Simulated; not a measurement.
# La4Co6, PBEsol: a self-consistent calculation at fixed positions

Program: an electronic-structure code (development build), plane waves with its own PAW datasets. The cell matches entry 1524411 of the Crystallography Open Database, at 0.978 times its volume per atom.

## Input

Lengths are in Å, energies in eV and positions fractional. Keys for the starting density, mixing and convergence are left out.

```yaml
crystal:
  lattice:
    - [2.40859213, 5.13680786, 0.0]
    - [2.40859213, -5.13680786, 0.0]
    - [0.0, 0.0, -7.74342765]
  atoms:
    - { symbol: La, position: [0.154, 0.846, 0.593] }
    - { symbol: La, position: [0.346, 0.654, 0.093] }
    - { symbol: La, position: [0.846, 0.154, 0.407] }
    - { symbol: La, position: [0.654, 0.346, 0.907] }
    - { symbol: Co, position: [0.662, 0.838, 0.75] }
    - { symbol: Co, position: [0.838, 0.662, 0.25] }
    - { symbol: Co, position: [0.338, 0.162, 0.25] }
    - { symbol: Co, position: [0.162, 0.338, 0.75] }
    - { symbol: Co, position: [0.0, 0.0, 0.0] }
    - { symbol: Co, position: [0.5, 0.5, 0.5] }
kpoints:
  mp_grid: { grid: [4, 4, 3], shift: [0.5, 0.5, 0.5] }
magnetization:
  spin_polarized: false
scf:
  occupations: { method: fermi_dirac, width: 0.0267 }
  lower_state_search: "off"
hamiltonian:
  pseudopotentials: { kind: paw }
  xc: pbesol
basis:
  ecutwfc: 420
```

## Result

- Free energy: -55203.1916 eV per cell, -5520.3192 eV per atom (its zero depends on the PAW datasets)
- Energy extrapolated to zero smearing: -55203.1669 eV per cell
- Valence electrons: 146
- k-points at the start of the run: 12
- Spin: not polarised

Electrons near each atom are the smooth valence density's integral over a sphere (radii in Å: La 1.40, Co 1.39). The spheres may overlap, only waves up to 11 Å⁻¹ are summed, and the values aren't ionic charges.

| Atom | Electrons |
|---|---|
| La 1 | 8.35 |
| La 2 | 8.35 |
| La 3 | 8.35 |
| La 4 | 8.35 |
| Co 5 | 16.79 |
| Co 6 | 16.79 |
| Co 7 | 16.79 |
| Co 8 | 16.79 |
| Co 9 | 16.73 |
| Co 10 | 16.73 |

Long-wave Fourier components of the smooth valence density, as its integral over the cell times exp(-iG·r), in electrons:

| h k l | d, Å | Re | Im |
|---|---|---|---|
| 1 -1 0 | 5.137 | 47.2 | 0.00 |
| 1 -1 1 | 4.281 | -38.9 | 0.00 |
| 1 -1 -1 | 4.281 | 38.9 | 0.00 |
| 0 0 2 | 3.872 | -19.1 | 0.00 |
| 0 1 1 | 3.800 | 17.3 | 0.00 |
| 0 1 -1 | 3.800 | 17.3 | 0.00 |
| 1 0 1 | 3.800 | 17.3 | 0.00 |
| 1 0 -1 | 3.800 | 17.3 | 0.00 |
| 1 -1 2 | 3.092 | 0.39 | 0.00 |
| 1 -1 -2 | 3.092 | 0.39 | 0.00 |
| 0 1 2 | 2.896 | 11.4 | 0.00 |
| 0 1 -2 | 2.896 | -11.4 | 0.00 |
| 1 0 2 | 2.896 | -11.4 | 0.00 |
| 1 0 -2 | 2.896 | 11.4 | 0.00 |

This state isn't known to be the ground state.
